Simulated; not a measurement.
# Pb2CoTeO6, PBE: a self-consistent calculation at fixed positions

Program: an electronic-structure code (development build), plane waves with its own PAW datasets. The cell is disordered. It was generated, and needn't be a real material.

## Input

Lengths are in Å, energies in eV and positions fractional. Keys for the starting density, mixing and convergence are left out.

```yaml
crystal:
  lattice:
    - [5.856142, -0.717894, 1.153476]
    - [-0.400807, 4.845751, 0.088355]
    - [-0.418315, 0.409564, 4.883823]
  atoms:
    - { symbol: Pb, position: [0.592691, 0.935367, 0.597812] }
    - { symbol: Pb, position: [0.670941, 0.607256, 0.127948] }
    - { symbol: Co, position: [0.106367, 0.771892, 0.800864] }
    - { symbol: Te, position: [0.325339, 0.320876, 0.826757] }
    - { symbol: O, position: [0.954167, 0.246685, 0.667764] }
    - { symbol: O, position: [0.272178, 0.431367, 0.349108] }
    - { symbol: O, position: [0.287039, 0.047722, 0.295448] }
    - { symbol: O, position: [0.960674, 0.950433, 0.310875] }
    - { symbol: O, position: [0.960973, 0.346347, 0.277464] }
    - { symbol: O, position: [0.816168, 0.559255, 0.573061] }
kpoints:
  mp_grid: { grid: [3, 4, 4], shift: [0.0, 0.5, 0.0] }
magnetization:
  spin_polarized: false
scf:
  occupations: { method: fermi_dirac }
  lower_state_search: "off"
hamiltonian:
  pseudopotentials: { kind: paw }
  xc: pbe
basis:
  ecutwfc: 420
```

## Result

- Free energy: -39299.7547 eV per cell, -3929.9755 eV per atom (its zero depends on the PAW datasets)
- Energy extrapolated to zero smearing: -39299.5603 eV per cell
- Valence electrons: 97
- k-points at the start of the run: 24
- Spin: not polarised

Electrons near each atom are the smooth valence density's integral over a sphere (radii in Å: Pb 1.40, Co 1.39, Te 1.40, O 0.95). The spheres may overlap, only waves up to 11 Å⁻¹ are summed, and the values aren't ionic charges.

| Atom | Electrons |
|---|---|
| Pb 1 | 12.01 |
| Pb 2 | 12.01 |
| Co 3 | 16.08 |
| Te 4 | 13.96 |
| O 5 | 5.37 |
| O 6 | 5.37 |
| O 7 | 5.34 |
| O 8 | 5.33 |
| O 9 | 5.30 |
| O 10 | 5.42 |

Long-wave Fourier components of the smooth valence density, as its integral over the cell times exp(-iG·r), in electrons:

| h k l | d, Å | Re | Im |
|---|---|---|---|
| 1 0 0 | 5.851 | 7.18 | -6.75 |
| 0 0 1 | 4.854 | -5.66 | 11.2 |
| 0 1 0 | 4.728 | -4.43 | 4.35 |
| 1 -1 0 | 4.122 | 10.7 | -6.28 |
| 1 0 1 | 3.982 | 8.88 | -5.06 |
| 0 1 1 | 3.632 | -13.3 | 6.17 |
| 1 0 -1 | 3.530 | -11.4 | -8.92 |
| 1 1 0 | 3.352 | -9.37 | 1.36 |
| 0 1 -1 | 3.186 | -3.41 | 0.56 |
| 1 -1 -1 | 3.186 | 4.77 | -1.03 |
| 1 -1 1 | 3.100 | 13.4 | -19.6 |
| 1 1 1 | 2.994 | -10.1 | 4.56 |
| 2 0 0 | 2.926 | -3.31 | -4.61 |
| 2 -1 0 | 2.759 | -15.0 | -9.46 |

This state isn't known to be the ground state.
